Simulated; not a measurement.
# GeCd2Br6, PBE: a self-consistent calculation at fixed positions

Program: an electronic-structure code (development build), plane waves with its own PAW datasets. The cell is a known structure type with other elements put in, at an estimated volume. It was generated, and needn't be a real material.

## Input

Lengths are in Å, energies in eV and positions fractional. Keys for the starting density, mixing and convergence are left out.

```yaml
crystal:
  lattice:
    - [0.0, 5.108644, 5.108644]
    - [5.108644, 0.0, 5.108644]
    - [5.108644, 5.108644, 0.0]
  atoms:
    - { symbol: Ge, position: [0.0, 0.0, 0.0] }
    - { symbol: Cd, position: [0.25, 0.25, 0.25] }
    - { symbol: Cd, position: [0.75, 0.75, 0.75] }
    - { symbol: Br, position: [0.8, 0.2, 0.2] }
    - { symbol: Br, position: [0.2, 0.8, 0.2] }
    - { symbol: Br, position: [0.2, 0.8, 0.8] }
    - { symbol: Br, position: [0.8, 0.2, 0.8] }
    - { symbol: Br, position: [0.2, 0.2, 0.8] }
    - { symbol: Br, position: [0.8, 0.8, 0.2] }
kpoints:
  mp_grid: { grid: [3, 3, 3], shift: [0.0, 0.0, 0.0] }
magnetization:
  spin_polarized: false
scf:
  occupations: { method: fermi_dirac }
  lower_state_search: "off"
hamiltonian:
  pseudopotentials: { kind: paw }
  xc: pbe
basis:
  ecutwfc: 420
```

## Result

- Free energy: -37493.5093 eV per cell, -4165.9455 eV per atom (its zero depends on the PAW datasets)
- Energy extrapolated to zero smearing: -37493.4284 eV per cell
- Valence electrons: 96
- k-points at the start of the run: 4
- Spin: not polarised

Electrons near each atom are the smooth valence density's integral over a sphere (radii in Å: Ge 1.40, Cd 1.40, Br 1.40). The spheres may overlap, only waves up to 11 Å⁻¹ are summed, and the values aren't ionic charges.

| Atom | Electrons |
|---|---|
| Ge 1 | 15.87 |
| Cd 2 | 18.43 |
| Cd 3 | 18.43 |
| Br 4 | 6.51 |
| Br 5 | 6.51 |
| Br 6 | 6.51 |
| Br 7 | 6.51 |
| Br 8 | 6.51 |
| Br 9 | 6.51 |

Long-wave Fourier components of the smooth valence density, as its integral over the cell times exp(-iG·r), in electrons:

| h k l | d, Å | Re | Im |
|---|---|---|---|
| 0 0 1 | 5.899 | 22.7 | 0.00 |
| 0 1 0 | 5.899 | 22.7 | 0.00 |
| 1 0 0 | 5.899 | 22.7 | 0.00 |
| 1 1 1 | 5.899 | 22.7 | 0.00 |
| 0 1 1 | 5.109 | -9.87 | 0.00 |
| 1 0 1 | 5.109 | -9.87 | 0.00 |
| 1 1 0 | 5.109 | -9.87 | 0.00 |
| 0 1 -1 | 3.612 | 35.6 | 0.00 |
| 1 0 -1 | 3.612 | 35.6 | 0.00 |
| 1 1 2 | 3.612 | 35.6 | 0.00 |
| 1 -1 0 | 3.612 | 35.6 | 0.00 |
| 1 2 1 | 3.612 | 35.6 | 0.00 |
| 2 1 1 | 3.612 | 35.6 | 0.00 |
| 0 1 2 | 3.081 | 8.58 | 0.00 |

This state isn't known to be the ground state.
